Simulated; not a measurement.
# O7Zn2V2, a composed functional +U: a self-consistent calculation at fixed positions

Program: an electronic-structure code (development build), plane waves with its own PAW datasets. The cell is strained, with displaced atoms. It was generated, and needn't be a real material.

## Input

Lengths are in Å, energies in eV and positions fractional. Keys for the starting density, mixing and convergence are left out.

```yaml
crystal:
  lattice:
    - [3.2904642, 4.06647721, 0.09763033]
    - [3.38336325, -4.14278754, -0.04544666]
    - [1.48303436, -0.09838675, -4.78261292]
  atoms:
    - { symbol: O, position: [0.40460129, 0.41535734, 0.75670525] }
    - { symbol: O, position: [0.59130567, 0.59514195, 0.20707911] }
    - { symbol: O, position: [0.3930971, 0.06214124, 0.2868682] }
    - { symbol: O, position: [0.94955805, 0.63130885, 0.7334446] }
    - { symbol: O, position: [0.59814216, 0.93987996, 0.71246647] }
    - { symbol: O, position: [0.08248994, 0.35724076, 0.31187736] }
    - { symbol: Zn, position: [0.31906424, 0.66261385, 0.51220377] }
    - { symbol: Zn, position: [0.69445733, 0.30382402, 0.49604695] }
    - { symbol: V, position: [0.23013196, 0.19951656, 0.10251272], spin: 2.0 }
    - { symbol: V, position: [0.77011985, 0.79109308, 0.8976828], spin: 2.0 }
    - { symbol: O, position: [0.0016588, 0.01126778, 0.00711297] }
kpoints:
  mp_grid: { grid: [4, 4, 4], shift: [0.5, 0.0, 0.5] }
magnetization:
  spin_polarized: true
scf:
  occupations: { method: methfessel_paxton, width: 0.0311 }
hamiltonian:
  pseudopotentials: { kind: paw }
  xc: { exchange: r2scan, correlation: pbesol }
  hubbard:
    projectors: all-electron-ortho-atomic
    sites: [{ species: V, l: d, u_eff: 3.56 }]
basis:
  ecutwfc: 500
```

## Result

- Free energy: -16489.0014 eV per cell, -1499.0001 eV per atom (its zero depends on the PAW datasets)
- Energy extrapolated to zero smearing: -16489.0014 eV per cell
- Valence electrons: 92
- k-points at the start of the run: 32
- Spin: collinear, with every site's spin moment under 0.01 μB

Electrons near each atom are the smooth valence density's integral over a sphere (radii in Å: O 0.95, Zn 1.40, V 1.40). The spheres may overlap, only waves up to 11 Å⁻¹ are summed, and the values aren't ionic charges.

| Atom | Electrons |
|---|---|
| O 1 | 5.84 |
| O 2 | 5.84 |
| O 3 | 5.98 |
| O 4 | 5.83 |
| O 5 | 5.92 |
| O 6 | 5.81 |
| Zn 7 | 11.79 |
| Zn 8 | 11.39 |
| V 9 | 15.73 |
| V 10 | 15.44 |
| O 11 | 6.01 |

Long-wave Fourier components of the smooth valence density, as the integral over the cell of the density times exp(-iG·r), in electrons:

| h k l | d, Å | Re | Im |
|---|---|---|---|
| 0 1 0 | 5.070 | -3.65 | -1.17 |
| 1 0 0 | 5.013 | -7.57 | -1.14 |
| 0 0 1 | 4.792 | -1.57 | 0.88 |
| 1 -1 0 | 4.102 | 13.7 | 2.37 |
| 0 1 1 | 4.020 | -2.14 | 0.79 |
| 1 0 1 | 3.884 | -2.12 | 1.07 |
| 1 1 0 | 3.195 | -7.36 | 0.53 |
| 1 -1 -1 | 3.171 | 34.0 | -1.35 |
| 1 0 -1 | 3.156 | 24.5 | 1.02 |
| 0 1 -1 | 3.115 | 29.4 | 3.74 |
| 1 1 1 | 3.103 | -38.4 | -2.04 |
| 1 -1 1 | 3.064 | 29.9 | -4.69 |
| 0 2 0 | 2.535 | -9.60 | -3.68 |
| 1 -2 0 | 2.525 | 12.0 | -3.33 |

This state isn't known to be the ground state.
